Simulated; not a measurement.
# Cu2Al2O4, r2SCAN: a self-consistent calculation at fixed positions

Program: an electronic-structure code (development build), plane waves with its own PAW datasets. The cell matches entry 9008313 of the Crystallography Open Database, at 1.002 times its volume per atom.

## Input

Lengths are in Å, energies in eV and positions fractional. Keys for the starting density, mixing and convergence are left out.

```yaml
crystal:
  lattice:
    - [2.86028438, 0.0, 0.0]
    - [-1.43014219, 2.47707833, 0.0]
    - [0.0, 0.0, 11.30202642]
  atoms:
    - { symbol: Cu, position: [0.33333, 0.66667, 0.25] }
    - { symbol: Cu, position: [0.66666, 0.33333, 0.75] }
    - { symbol: Al, position: [0.0, 0.0, 0.0] }
    - { symbol: Al, position: [0.0, 0.0, 0.5] }
    - { symbol: O, position: [0.33333, 0.66667, 0.0859] }
    - { symbol: O, position: [0.66666, 0.33333, 0.5859] }
    - { symbol: O, position: [0.33333, 0.66667, 0.4141] }
    - { symbol: O, position: [0.66667, 0.33334, 0.9141] }
kpoints:
  mp_grid: { grid: [7, 7, 2], shift: [0.0, 0.0, 0.0] }
magnetization:
  spin_polarized: true
scf:
  occupations: { method: fermi_dirac }
hamiltonian:
  pseudopotentials: { kind: paw }
  xc: r2scan
basis:
  ecutwfc: 500
```

## Result

- Free energy: -16625.5193 eV per cell, -2078.1899 eV per atom (its zero depends on the PAW datasets)
- Energy extrapolated to zero smearing: -16625.5193 eV per cell
- Valence electrons: 68
- k-points at the start of the run: 16
- Spin: collinear, with every site's spin moment under 0.01 μB

Electrons near each atom are the smooth valence density's integral over a sphere (radii in Å: Cu 1.40, Al 1.40, O 0.95). The spheres may overlap, only waves up to 11 Å⁻¹ are summed, and the values aren't ionic charges.

| Atom | Electrons |
|---|---|
| Cu 1 | 18.93 |
| Cu 2 | 18.93 |
| Al 3 | 3.80 |
| Al 4 | 3.80 |
| O 5 | 5.90 |
| O 6 | 5.90 |
| O 7 | 5.90 |
| O 8 | 5.90 |

Long-wave Fourier components of the smooth valence density, as its integral over the cell times exp(-iG·r), in electrons:

| h k l | d, Å | Re | Im |
|---|---|---|---|
| 0 0 2 | 5.651 | -20.7 | 0.00 |
| 0 0 4 | 2.825 | 19.5 | 0.00 |
| 0 1 0 | 2.477 | -20.8 | 0.00 |
| 1 0 0 | 2.477 | -20.8 | 0.00 |
| 1 -1 0 | 2.477 | -20.8 | 0.00 |
| 0 1 1 | 2.420 | 29.3 | 0.00 |
| 0 1 -1 | 2.420 | -29.3 | 0.00 |
| 1 0 1 | 2.420 | -29.3 | 0.00 |
| 1 0 -1 | 2.420 | 29.3 | 0.00 |
| 1 -1 1 | 2.420 | 29.3 | 0.00 |
| 1 -1 -1 | 2.420 | -29.3 | 0.00 |
| 0 1 2 | 2.269 | 9.11 | 0.00 |
| 0 1 -2 | 2.269 | 9.11 | 0.00 |
| 1 0 2 | 2.269 | 9.11 | 0.00 |

This state isn't known to be the ground state.
